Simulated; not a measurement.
# Cl2Mn, PBEsol: a self-consistent calculation at fixed positions

Program: an electronic-structure code (development build), plane waves with its own PAW datasets. The cell is a known structure type with other elements put in, at an estimated volume. It was generated, and needn't be a real material.

## Input

Lengths are in Å, energies in eV and positions fractional. Keys for the starting density, mixing and convergence are left out.

```yaml
crystal:
  lattice:
    - [1.78629495, 3.09395304, 0.0]
    - [-1.78629495, 3.09395304, 0.0]
    - [0.0, -2.06263234, 5.82678067]
  atoms:
    - { symbol: Cl, position: [0.273, 0.273, 0.819] }
    - { symbol: Cl, position: [0.727, 0.727, 0.181] }
    - { symbol: Mn, position: [0.0, 0.0, 0.0] }
kpoints:
  mp_grid: { grid: [6, 6, 3], shift: [0.0, 0.0, 0.0] }
magnetization:
  spin_polarized: false
scf:
  occupations: { method: methfessel_paxton, width: 0.2357 }
  lower_state_search: "off"
hamiltonian:
  pseudopotentials: { kind: paw }
  xc: pbesol
basis:
  ecutwfc: 420
```

## Result

- Free energy: -5991.4473 eV per cell, -1997.1491 eV per atom (its zero depends on the PAW datasets)
- Energy extrapolated to zero smearing: -5991.4431 eV per cell
- Valence electrons: 29
- k-points at the start of the run: 34
- Spin: not polarised

Electrons near each atom are the smooth valence density's integral over a sphere (radii in Å: Cl 1.28, Mn 1.40). The spheres may overlap, only waves up to 11 Å⁻¹ are summed, and the values aren't ionic charges.

| Atom | Electrons |
|---|---|
| Cl 1 | 6.33 |
| Cl 2 | 6.33 |
| Mn 3 | 14.85 |

Long-wave Fourier components of the smooth valence density, as its integral over the cell times exp(-iG·r), in electrons:

| h k l | d, Å | Re | Im |
|---|---|---|---|
| 0 0 1 | 5.827 | 18.2 | 0.00 |
| 1 0 0 | 3.047 | 9.49 | 0.00 |
| 1 1 -1 | 3.047 | 9.49 | 0.00 |
| 0 1 0 | 3.047 | 9.49 | 0.00 |
| 1 0 -1 | 2.917 | 3.85 | 0.00 |
| 0 1 -1 | 2.917 | 3.85 | 0.00 |
| 1 1 0 | 2.917 | 3.85 | 0.00 |
| 0 0 2 | 2.913 | 6.04 | 0.00 |
| 1 0 1 | 2.525 | 13.6 | 0.00 |
| 1 1 -2 | 2.525 | 13.6 | 0.00 |
| 0 1 1 | 2.525 | 13.6 | 0.00 |
| 1 0 -2 | 2.317 | 5.80 | 0.00 |
| 0 1 -2 | 2.317 | 5.80 | 0.00 |
| 1 1 1 | 2.317 | 5.80 | 0.00 |

This state isn't known to be the ground state.
